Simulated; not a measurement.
# SmNi5, r2SCAN +U: a self-consistent calculation at fixed positions

Program: an electronic-structure code (development build), plane waves with its own PAW datasets. The cell is a known structure type with other elements put in, then strained and with its atoms displaced. It was generated, and needn't be a real material.

## Input

Lengths are in Å, energies in eV and positions fractional. Keys for the starting density, mixing and convergence are left out.

```yaml
crystal:
  lattice:
    - [4.842522, -0.158747, -0.071673]
    - [-2.55874, 4.440042, 0.040514]
    - [-0.0568, 0.00428, 4.03112]
  atoms:
    - { symbol: Sm, position: [0.005837, 0.975039, 0.029605], spin: 5.0 }
    - { symbol: Ni, position: [0.32936, 0.647332, 0.001797], spin: -2.0 }
    - { symbol: Ni, position: [0.704682, 0.314926, 0.002368], spin: 2.0 }
    - { symbol: Ni, position: [0.518208, 0.994983, 0.502749], spin: -2.0 }
    - { symbol: Ni, position: [0.476497, 0.496124, 0.539511], spin: 2.0 }
    - { symbol: Ni, position: [0.011016, 0.479618, 0.478007], spin: -2.0 }
kpoints:
  mp_grid: { grid: [5, 4, 5], shift: [0.0, 0.0, 0.5] }
magnetization:
  spin_polarized: true
scf:
  occupations: { method: fermi_dirac }
hamiltonian:
  pseudopotentials: { kind: paw }
  xc: r2scan
  hubbard:
    projectors: all-electron-ortho-atomic
    sites:
      - { species: Ni, l: d, u_eff: 1.87 }
      - { species: Sm, l: f, u_eff: 5.73 }
basis:
  ecutwfc: 500
```

## Result

- Free energy: -37480.2311 eV per cell, -6246.7052 eV per atom (its zero depends on the PAW datasets)
- Energy extrapolated to zero smearing: -37480.1728 eV per cell
- Valence electrons: 106
- k-points at the start of the run: 51
- Spin: collinear
- Total spin moment of the cell: about 3.0 μB

Electrons near each atom are the smooth valence density's integral over a sphere (radii in Å: Sm 1.40, Ni 1.38). The spheres may overlap, only waves up to 11 Å⁻¹ are summed, and the values aren't ionic charges. The spin moments are the program's own, from other spheres that don't overlap.

| Atom | Electrons | Spin moment, μB |
|---|---|---|
| Sm 1 | 13.63 | 5.14 |
| Ni 2 | 17.95 | -0.40 |
| Ni 3 | 17.89 | -0.45 |
| Ni 4 | 17.82 | -0.68 |
| Ni 5 | 17.82 | -0.77 |
| Ni 6 | 18.03 | -0.57 |

Long-wave Fourier components of the smooth valence density, as its integral over the cell times exp(-iG·r), in electrons:

| h k l | d, Å | Re | Im |
|---|---|---|---|
| 0 1 0 | 4.354 | -19.9 | -1.96 |
| 1 -1 0 | 4.346 | -22.7 | 9.33 |
| 1 0 0 | 4.115 | -15.9 | -0.72 |
| 0 0 1 | 4.030 | -3.89 | -0.51 |
| 1 -1 -1 | 2.994 | 6.06 | -7.78 |
| 0 1 1 | 2.958 | 7.56 | -1.32 |
| 0 1 -1 | 2.956 | 7.53 | 3.90 |
| 1 -1 1 | 2.917 | 5.15 | -0.50 |
| 1 0 -1 | 2.915 | 10.5 | 8.87 |
| 1 0 1 | 2.845 | 11.0 | -4.58 |
| 1 -2 0 | 2.562 | 17.2 | -13.9 |
| 1 1 0 | 2.421 | 18.3 | 3.43 |
| 2 -1 0 | 2.417 | 16.9 | -12.3 |
| 1 -2 -1 | 2.178 | 38.4 | -1.12 |

This state isn't known to be the ground state. An open f shell has many self-consistent states, and a run often ends in a higher one.
